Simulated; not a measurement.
# Ir3Rb6F18, PBE: a self-consistent calculation at fixed positions

Program: an electronic-structure code (development build), plane waves with its own PAW datasets. The cell is a slab in vacuum. It was generated, and needn't be a real material.

## Input

Lengths are in Å, energies in eV and positions fractional. Keys for the starting density, mixing and convergence are left out.

```yaml
crystal:
  lattice:
    - [4.874719, 0.0, 0.0]
    - [0.032188, -6.090596, 0.0]
    - [0.0, 0.0, 32.00826769]
  atoms:
    - { symbol: Ir, position: [0.510891, 0.445498, 0.40542387] }
    - { symbol: Ir, position: [0.511653, 0.948251, 0.56997243] }
    - { symbol: Ir, position: [0.528209, 0.449467, 0.73444361] }
    - { symbol: Rb, position: [0.787359, 0.965899, 0.35246809] }
    - { symbol: Rb, position: [0.818386, 0.45935, 0.5134699] }
    - { symbol: Rb, position: [0.792833, 0.951917, 0.68172308] }
    - { symbol: Rb, position: [0.21031, 0.445516, 0.29288932] }
    - { symbol: Rb, position: [0.212918, 0.964985, 0.46253212] }
    - { symbol: Rb, position: [0.212771, 0.44495, 0.62208412] }
    - { symbol: F, position: [0.712202, 0.191988, 0.26555639] }
    - { symbol: F, position: [0.730042, 0.691267, 0.42936949] }
    - { symbol: F, position: [0.725861, 0.182405, 0.59753435] }
    - { symbol: F, position: [0.723356, 0.722248, 0.26620509] }
    - { symbol: F, position: [0.714666, 0.225462, 0.42995801] }
    - { symbol: F, position: [0.735186, 0.718528, 0.5930935] }
    - { symbol: F, position: [0.72131, 0.452068, 0.35297533] }
    - { symbol: F, position: [0.718503, 0.955536, 0.51727222] }
    - { symbol: F, position: [0.749685, 0.447043, 0.68211855] }
    - { symbol: F, position: [0.28048, 0.694439, 0.38028012] }
    - { symbol: F, position: [0.292357, 0.189414, 0.5446833] }
    - { symbol: F, position: [0.285005, 0.68473, 0.70914745] }
    - { symbol: F, position: [0.290302, 0.217768, 0.37871464] }
    - { symbol: F, position: [0.299379, 0.725656, 0.54471613] }
    - { symbol: F, position: [0.290566, 0.201158, 0.71099741] }
    - { symbol: F, position: [0.283761, 0.958628, 0.28885331] }
    - { symbol: F, position: [0.292827, 0.460707, 0.45326118] }
    - { symbol: F, position: [0.290097, 0.961098, 0.6213518] }
kpoints:
  mp_grid: { grid: [4, 3, 1], shift: [0.0, 0.0, 0.0] }
magnetization:
  spin_polarized: false
scf:
  occupations: { method: fermi_dirac }
  lower_state_search: "off"
hamiltonian:
  pseudopotentials: { kind: paw }
  xc: pbe
efield:
  axis: 3
  dipole_correction: true
  amplitude: 0.138
basis:
  ecutwfc: 420
```

## Result

- Free energy: -69958.5685 eV per cell, -2591.0581 eV per atom (its zero depends on the PAW datasets)
- Energy extrapolated to zero smearing: -69958.0071 eV per cell
- Valence electrons: 231
- k-points at the start of the run: 7
- Spin: not polarised

Electrons near each atom are the smooth valence density's integral over a sphere (radii in Å: Ir 1.40, Rb 1.40, F 0.96). The spheres may overlap, only waves up to 11 Å⁻¹ are summed, and the values aren't ionic charges.

| Atom | Electrons |
|---|---|
| Ir 1 | 16.59 |
| Ir 2 | 16.52 |
| Ir 3 | 15.70 |
| Rb 4 | 7.44 |
| Rb 5 | 7.44 |
| Rb 6 | 7.44 |
| Rb 7 | 7.43 |
| Rb 8 | 7.45 |
| Rb 9 | 7.44 |
| F 10 | 6.42 |
| F 11 | 6.68 |
| F 12 | 6.70 |
| F 13 | 6.42 |
| F 14 | 6.77 |
| F 15 | 6.72 |
| F 16 | 6.67 |
| F 17 | 6.71 |
| F 18 | 6.66 |
| F 19 | 6.65 |
| F 20 | 6.70 |
| F 21 | 6.64 |
| F 22 | 6.69 |
| F 23 | 6.74 |
| F 24 | 6.64 |
| F 25 | 6.45 |
| F 26 | 6.75 |
| F 27 | 6.70 |

Long-wave Fourier components of the smooth valence density, as its integral over the cell times exp(-iG·r), in electrons:

| h k l | d, Å | Re | Im |
|---|---|---|---|
| 0 0 1 | 32.008 | -146 | 5.07 |
| 0 0 2 | 16.004 | 2.31 | -0.31 |
| 0 0 3 | 10.669 | 41.2 | -6.31 |
| 0 0 4 | 8.002 | -0.80 | 1.17 |
| 0 0 5 | 6.402 | -2.34 | 14.0 |
| 0 1 0 | 6.091 | -11.8 | -6.39 |
| 0 1 1 | 5.983 | -1.25 | 1.46 |
| 0 1 -1 | 5.983 | -0.05 | 0.34 |
| 0 1 2 | 5.692 | 25.0 | -17.6 |
| 0 1 -2 | 5.692 | 8.58 | 31.3 |
| 0 0 6 | 5.335 | -45.1 | -23.8 |
| 0 1 3 | 5.289 | -25.8 | 39.8 |
| 0 1 -3 | 5.289 | 3.42 | -51.2 |
| 1 0 0 | 4.875 | -52.4 | 4.70 |

This state isn't known to be the ground state.
